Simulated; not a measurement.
# Y2Ir4Si4, a composed functional: a self-consistent calculation at fixed positions

Program: an electronic-structure code (development build), plane waves with its own PAW datasets. The cell is a slab in vacuum. It was generated, and needn't be a real material.

## Input

Lengths are in Å, energies in eV and positions fractional. Keys for the starting density, mixing and convergence are left out.

```yaml
crystal:
  lattice:
    - [5.670046, 0.0, 0.0]
    - [1.513377, 3.856672, 0.0]
    - [0.0, 0.0, 23.42873658]
  atoms:
    - { symbol: "Y", position: [0.260084, 0.871174, 0.48126472] }
    - { symbol: "Y", position: [0.605876, 0.705426, 0.63719768] }
    - { symbol: Ir, position: [0.528357, 0.669462, 0.36280232] }
    - { symbol: Ir, position: [0.826242, 0.61597, 0.52153671] }
    - { symbol: Ir, position: [0.698749, 0.096708, 0.44080535] }
    - { symbol: Ir, position: [0.991393, 0.035336, 0.5992238] }
    - { symbol: Si, position: [0.304122, 0.320245, 0.38182413] }
    - { symbol: Si, position: [0.622502, 0.19763, 0.53899984] }
    - { symbol: Si, position: [0.926638, 0.569917, 0.41909891] }
    - { symbol: Si, position: [0.196003, 0.432881, 0.58082126] }
kpoints:
  mp_grid: { grid: [4, 5, 1], shift: [0.5, 0.5, 0.0] }
magnetization:
  spin_polarized: false
scf:
  occupations: { method: fermi_dirac }
  lower_state_search: "off"
hamiltonian:
  pseudopotentials: { kind: paw }
  xc: { exchange: { rpbe: 0.71, slater: 0.29 }, correlation: pbe }
efield:
  axis: 3
  dipole_correction: true
basis:
  ecutwfc: 420
```

## Result

- Free energy: -57488.9726 eV per cell, -5748.8973 eV per atom (its zero depends on the PAW datasets)
- Energy extrapolated to zero smearing: -57488.8703 eV per cell
- Valence electrons: 106
- k-points at the start of the run: 10
- Spin: not polarised

Electrons near each atom are the smooth valence density's integral over a sphere (radii in Å: Y 1.40, Ir 1.40, Si 1.40). The spheres may overlap, only waves up to 11 Å⁻¹ are summed, and the values aren't ionic charges.

| Atom | Electrons |
|---|---|
| Y 1 | 8.89 |
| Y 2 | 8.80 |
| Ir 3 | 15.90 |
| Ir 4 | 16.35 |
| Ir 5 | 16.30 |
| Ir 6 | 16.14 |
| Si 7 | 3.77 |
| Si 8 | 4.16 |
| Si 9 | 4.15 |
| Si 10 | 3.82 |

Long-wave Fourier components of the smooth valence density, as its integral over the cell times exp(-iG·r), in electrons:

| h k l | d, Å | Re | Im |
|---|---|---|---|
| 0 0 1 | 23.429 | -88.4 | -1.59 |
| 0 0 2 | 11.714 | 46.5 | 1.44 |
| 0 0 3 | 7.810 | -4.96 | 0.33 |
| 0 0 4 | 5.857 | -16.4 | -1.62 |
| 1 0 0 | 5.278 | -3.94 | 24.0 |
| 1 0 1 | 5.149 | -0.88 | -4.94 |
| 1 0 -1 | 5.149 | 0.01 | -36.9 |
| 1 0 2 | 4.812 | 8.99 | -10.3 |
| 1 0 -2 | 4.812 | 9.85 | 37.3 |
| 0 0 5 | 4.686 | 14.1 | 0.27 |
| 1 0 3 | 4.373 | -11.9 | 15.0 |
| 1 0 -3 | 4.373 | -16.8 | -26.3 |
| 1 0 4 | 3.921 | 5.85 | -9.70 |
| 1 0 -4 | 3.921 | 13.8 | 10.8 |

This state isn't known to be the ground state.
